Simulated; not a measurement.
# Ru2Hg4, PBEsol: a self-consistent calculation at fixed positions

Program: an electronic-structure code (development build), plane waves with its own PAW datasets. The cell is a known structure type with other elements put in, at an estimated volume. It was generated, and needn't be a real material.

## Input

Lengths are in Å, energies in eV and positions fractional. Keys for the starting density, mixing and convergence are left out.

```yaml
crystal:
  lattice:
    - [0.0, 4.922155, 4.922155]
    - [4.922155, 0.0, 4.922155]
    - [4.922155, 4.922155, 0.0]
  atoms:
    - { symbol: Ru, position: [0.0, 0.0, 0.0] }
    - { symbol: Ru, position: [0.25, 0.25, 0.25] }
    - { symbol: Hg, position: [0.125, 0.125, 0.125] }
    - { symbol: Hg, position: [0.625, 0.125, 0.125] }
    - { symbol: Hg, position: [0.125, 0.125, 0.625] }
    - { symbol: Hg, position: [0.125, 0.625, 0.125] }
kpoints:
  mp_grid: { grid: [3, 3, 3], shift: [0.0, 0.0, 0.0] }
magnetization:
  spin_polarized: false
scf:
  occupations: { method: fermi_dirac }
  lower_state_search: "off"
hamiltonian:
  pseudopotentials: { kind: paw }
  xc: pbesol
basis:
  ecutwfc: 420
```

## Result

- Free energy: -66284.4741 eV per cell, -11047.4124 eV per atom (its zero depends on the PAW datasets)
- Energy extrapolated to zero smearing: -66284.3889 eV per cell
- Valence electrons: 112
- k-points at the start of the run: 4
- Spin: not polarised

Electrons near each atom are the smooth valence density's integral over a sphere (radii in Å: Ru 1.40, Hg 1.40). The spheres may overlap, only waves up to 11 Å⁻¹ are summed, and the values aren't ionic charges.

| Atom | Electrons |
|---|---|
| Ru 1 | 17.08 |
| Ru 2 | 17.08 |
| Hg 3 | 19.47 |
| Hg 4 | 19.47 |
| Hg 5 | 19.47 |
| Hg 6 | 19.47 |

Long-wave Fourier components of the smooth valence density, as its integral over the cell times exp(-iG·r), in electrons:

| h k l | d, Å | Re | Im |
|---|---|---|---|
| 0 0 1 | 5.684 | 38.2 | -38.2 |
| 0 1 0 | 5.684 | 38.2 | -38.2 |
| 1 0 0 | 5.684 | 38.2 | -38.2 |
| 1 1 1 | 5.684 | 38.2 | 38.2 |
| 0 1 -1 | 3.481 | 21.9 | 0.00 |
| 1 0 -1 | 3.481 | 21.9 | 0.00 |
| 1 1 2 | 3.481 | 21.9 | 0.00 |
| 1 -1 0 | 3.481 | 21.9 | 0.00 |
| 1 2 1 | 3.481 | 21.9 | 0.00 |
| 2 1 1 | 3.481 | 21.9 | 0.00 |
| 0 1 2 | 2.968 | -7.83 | -7.83 |
| 0 2 1 | 2.968 | -7.83 | -7.83 |
| 1 0 2 | 2.968 | -7.83 | -7.83 |
| 1 1 -1 | 2.968 | -7.83 | 7.83 |

This state isn't known to be the ground state.
